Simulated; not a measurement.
# BRh3Dy, PBEsol: a self-consistent calculation at fixed positions

Program: an electronic-structure code (development build), plane waves with its own PAW datasets. The cell matches entry 1511092 of the Crystallography Open Database, at 1.019 times its volume per atom.

## Input

Lengths are in Å, energies in eV and positions fractional. Keys for the starting density, mixing and convergence are left out.

```yaml
crystal:
  lattice:
    - [4.194219, 0.0, 0.0]
    - [0.0, 4.194219, 0.0]
    - [0.0, 0.0, 4.194219]
  atoms:
    - { symbol: B, position: [0.5, 0.5, 0.5] }
    - { symbol: Rh, position: [0.0, 0.5, 0.5] }
    - { symbol: Rh, position: [0.5, 0.0, 0.5] }
    - { symbol: Rh, position: [0.5, 0.5, 0.0] }
    - { symbol: Dy, position: [0.0, 0.0, 0.0] }
kpoints:
  mp_grid: { grid: [4, 4, 4], shift: [0.0, 0.0, 0.0] }
magnetization:
  spin_polarized: false
scf:
  occupations: { method: fermi_dirac }
  lower_state_search: "off"
hamiltonian:
  pseudopotentials: { kind: paw }
  xc: pbesol
basis:
  ecutwfc: 420
```

## Result

- Free energy: -29665.0729 eV per cell, -5933.0146 eV per atom (its zero depends on the PAW datasets)
- Energy extrapolated to zero smearing: -29664.6176 eV per cell
- Valence electrons: 74
- k-points at the start of the run: 10
- Spin: not polarised

Electrons near each atom are the smooth valence density's integral over a sphere (radii in Å: B 1.15, Rh 1.40, Dy 1.40). The spheres may overlap, only waves up to 11 Å⁻¹ are summed, and the values aren't ionic charges.

| Atom | Electrons |
|---|---|
| B 1 | 3.42 |
| Rh 2 | 16.43 |
| Rh 3 | 16.43 |
| Rh 4 | 16.43 |
| Dy 5 | 18.00 |

Long-wave Fourier components of the smooth valence density, as its integral over the cell times exp(-iG·r), in electrons:

| h k l | d, Å | Re | Im |
|---|---|---|---|
| 0 0 1 | 4.194 | 0.13 | 0.00 |
| 0 1 0 | 4.194 | 0.13 | 0.00 |
| 1 0 0 | 4.194 | 0.13 | 0.00 |
| 0 1 1 | 2.966 | 3.23 | 0.00 |
| 0 1 -1 | 2.966 | 3.23 | 0.00 |
| 1 0 1 | 2.966 | 3.23 | 0.00 |
| 1 0 -1 | 2.966 | 3.23 | 0.00 |
| 1 1 0 | 2.966 | 3.23 | 0.00 |
| 1 -1 0 | 2.966 | 3.23 | 0.00 |
| 1 1 1 | 2.421 | 35.5 | 0.00 |
| 1 1 -1 | 2.421 | 35.5 | 0.00 |
| 1 -1 1 | 2.421 | 35.5 | 0.00 |
| 1 -1 -1 | 2.421 | 35.5 | 0.00 |
| 0 0 2 | 2.097 | 31.0 | 0.00 |

This state isn't known to be the ground state.
